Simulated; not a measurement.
# S5Se, a composed functional: a self-consistent calculation at fixed positions

Program: an electronic-structure code (development build), plane waves with its own PAW datasets. The cell is a crystal's, with a point defect. It was generated, and needn't be a real material.

## Input

Lengths are in Å, energies in eV and positions fractional. Keys for the starting density, mixing and convergence are left out.

```yaml
crystal:
  lattice:
    - [5.433506, 3.164068, 1.394322]
    - [-5.539685, 3.322706, 1.450085]
    - [0.084295, -6.51447, 1.483345]
  atoms:
    - { symbol: S, position: [0.560681, 0.337366, 0.228223] }
    - { symbol: S, position: [0.249018, 0.587165, 0.362405] }
    - { symbol: S, position: [0.348764, 0.239054, 0.583021] }
    - { symbol: S, position: [0.414296, 0.643016, 0.751688] }
    - { symbol: S, position: [0.760893, 0.419902, 0.657406] }
    - { symbol: Se, position: [0.657961, 0.754421, 0.427183] }
kpoints:
  mp_grid: { grid: [5, 5, 5], shift: [0.0, 0.5, 0.5] }
magnetization:
  spin_polarized: false
scf:
  occupations: { method: fermi_dirac }
  lower_state_search: "off"
hamiltonian:
  pseudopotentials: { kind: paw }
  xc: { exchange: { pbe: 0.89, rpw86: 0.11 }, correlation: pbe }
total_charge: -2
basis:
  ecutwfc: 420
```

## Result

- Free energy: -9978.6442 eV per cell, -1663.1074 eV per atom (its zero depends on the PAW datasets)
- Energy extrapolated to zero smearing: -9978.5805 eV per cell
- Valence electrons: 48
- k-points at the start of the run: 63
- Spin: not polarised

Electrons near each atom are the smooth valence density's integral over a sphere (radii in Å: S 1.32, Se 1.40). The spheres may overlap, only waves up to 11 Å⁻¹ are summed, and the values aren't ionic charges.

| Atom | Electrons |
|---|---|
| S 1 | 5.60 |
| S 2 | 5.60 |
| S 3 | 5.53 |
| S 4 | 5.55 |
| S 5 | 5.48 |
| Se 6 | 15.48 |

Long-wave Fourier components of the smooth valence density, as its integral over the cell times exp(-iG·r), in electrons:

| h k l | d, Å | Re | Im |
|---|---|---|---|
| 0 1 -1 | 5.665 | -0.77 | -8.49 |
| 1 0 -1 | 5.525 | 4.69 | -9.12 |
| 1 -1 0 | 5.485 | 11.5 | 5.01 |
| 0 0 1 | 3.975 | -18.2 | -3.41 |
| 0 1 0 | 3.955 | -10.0 | 8.70 |
| 1 0 0 | 3.912 | -15.1 | 6.97 |
| 1 1 -2 | 3.251 | -14.4 | 2.93 |
| 1 -2 1 | 3.227 | -13.6 | 4.75 |
| 1 -1 1 | 3.222 | -6.24 | -8.07 |
| 1 1 -1 | 3.216 | 6.16 | 0.80 |
| 1 -1 -1 | 3.215 | -10.2 | -1.59 |
| 2 -1 -1 | 3.149 | -1.10 | -6.67 |
| 0 2 -2 | 2.833 | -10.4 | 6.09 |
| 0 1 -2 | 2.829 | 17.0 | 5.22 |

This state isn't known to be the ground state.
